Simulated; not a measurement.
# PdPtF6, PBE: a self-consistent calculation at fixed positions

Program: an electronic-structure code (development build), plane waves with its own PAW datasets. The cell matches entry 1538920 of the Crystallography Open Database, at 1.022 times its volume per atom.

## Input

Lengths are in Å, energies in eV and positions fractional. Keys for the starting density, mixing and convergence are left out.

```yaml
crystal:
  lattice:
    - [5.074844, 0.0, 0.0]
    - [-2.537422, 4.394948, 0.0]
    - [0.0, -2.929962, 4.806899]
  atoms:
    - { symbol: Pd, position: [0.0, 0.0, 0.0] }
    - { symbol: Pt, position: [0.5, 0.0, 0.5] }
    - { symbol: F, position: [0.2743, 0.1651, 0.7361] }
    - { symbol: F, position: [0.571, 0.8453, 0.7361] }
    - { symbol: F, position: [0.8908, 0.4618, 0.7361] }
    - { symbol: F, position: [0.7257, 0.8349, 0.2639] }
    - { symbol: F, position: [0.429, 0.1547, 0.2639] }
    - { symbol: F, position: [0.1092, 0.5382, 0.2639] }
kpoints:
  mp_grid: { grid: [4, 5, 4], shift: [0.5, 0.5, 0.5] }
magnetization:
  spin_polarized: false
scf:
  occupations: { method: fermi_dirac }
  lower_state_search: "off"
hamiltonian:
  pseudopotentials: { kind: paw }
  xc: pbe
basis:
  ecutwfc: 420
```

## Result

- Free energy: -24339.2152 eV per cell, -3042.4019 eV per atom (its zero depends on the PAW datasets)
- Energy extrapolated to zero smearing: -24339.0805 eV per cell
- Valence electrons: 78
- k-points at the start of the run: 40
- Spin: not polarised

Electrons near each atom are the smooth valence density's integral over a sphere (radii in Å: Pd 1.40, Pt 1.40, F 0.96). The spheres may overlap, only waves up to 11 Å⁻¹ are summed, and the values aren't ionic charges.

| Atom | Electrons |
|---|---|
| Pd 1 | 16.88 |
| Pt 2 | 17.64 |
| F 3 | 6.70 |
| F 4 | 6.70 |
| F 5 | 6.70 |
| F 6 | 6.70 |
| F 7 | 6.70 |
| F 8 | 6.70 |

Long-wave Fourier components of the smooth valence density, as its integral over the cell times exp(-iG·r), in electrons:

| h k l | d, Å | Re | Im |
|---|---|---|---|
| 0 0 1 | 4.807 | -2.76 | 0.00 |
| 0 1 -1 | 4.204 | -2.77 | 0.00 |
| 1 0 0 | 4.204 | -2.77 | 0.00 |
| 1 -1 0 | 4.204 | -2.77 | 0.00 |
| 0 1 0 | 3.753 | 26.8 | 0.00 |
| 1 0 -1 | 3.753 | 26.8 | 0.00 |
| 1 -1 1 | 3.753 | 26.8 | 0.00 |
| 0 1 -2 | 2.787 | 20.2 | 0.00 |
| 1 0 1 | 2.787 | 20.2 | 0.00 |
| 1 -1 -1 | 2.787 | 20.2 | 0.00 |
| 1 1 -1 | 2.537 | 4.73 | 0.00 |
| 1 -2 1 | 2.537 | 4.73 | 0.00 |
| 2 -1 0 | 2.537 | 4.73 | 0.00 |
| 0 1 1 | 2.411 | 3.55 | 0.00 |

This state isn't known to be the ground state.
